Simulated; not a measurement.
# BeAg, a composed functional: a self-consistent calculation at fixed positions

Program: an electronic-structure code (development build), plane waves with its own PAW datasets. The cell is a known structure type with other elements put in, then strained and with its atoms displaced. It was generated, and needn't be a real material.

## Input

Lengths are in Å, energies in eV and positions fractional. Keys for the starting density, mixing and convergence are left out.

```yaml
crystal:
  lattice:
    - [3.006401, -0.002511, -0.007158]
    - [-0.002511, 2.998195, 0.003213]
    - [-0.007158, 0.003213, 3.003302]
  atoms:
    - { symbol: Be, position: [0.009268, 0.007754, 0.983564] }
    - { symbol: Ag, position: [0.552205, 0.519868, 0.554227] }
kpoints:
  mp_grid: { grid: [6, 6, 6], shift: [0.5, 0.5, 0.0] }
magnetization:
  spin_polarized: false
scf:
  occupations: { method: methfessel_paxton, width: 0.0189 }
  lower_state_search: "off"
hamiltonian:
  pseudopotentials: { kind: paw }
  xc: { exchange: r2scan, correlation: pbesol }
basis:
  ecutwfc: 500
```

## Result

- Free energy: -7705.5967 eV per cell, -3852.7983 eV per atom (its zero depends on the PAW datasets)
- Energy extrapolated to zero smearing: -7705.5966 eV per cell
- Valence electrons: 21
- k-points at the start of the run: 108
- Spin: not polarised

Electrons near each atom are the smooth valence density's integral over a sphere (radii in Å: Be 1.31, Ag 1.40). The spheres may overlap, only waves up to 11 Å⁻¹ are summed, and the values aren't ionic charges.

| Atom | Electrons |
|---|---|
| Be 1 | 1.73 |
| Ag 2 | 18.25 |

Long-wave Fourier components of the smooth valence density, as its integral over the cell times exp(-iG·r), in electrons:

| h k l | d, Å | Re | Im |
|---|---|---|---|
| 1 0 0 | 3.006 | -11.5 | 4.08 |
| 0 0 1 | 3.003 | -11.4 | 4.33 |
| 0 1 0 | 2.998 | -12.0 | 1.56 |
| 1 0 -1 | 2.130 | 9.08 | 0.10 |
| 1 -1 0 | 2.125 | 8.85 | -1.81 |
| 0 1 1 | 2.124 | 8.08 | -4.02 |
| 1 1 0 | 2.121 | 8.10 | -3.92 |
| 1 0 1 | 2.120 | 7.07 | -5.54 |
| 0 1 -1 | 2.120 | 8.81 | 1.91 |
| 1 -1 -1 | 1.738 | -6.73 | -0.92 |
| 1 1 -1 | 1.734 | -6.73 | 0.76 |
| 1 1 1 | 1.731 | -4.76 | 4.78 |
| 1 -1 1 | 1.730 | -5.79 | 3.47 |
| 2 0 0 | 1.503 | 3.96 | -3.08 |

This state isn't known to be the ground state.
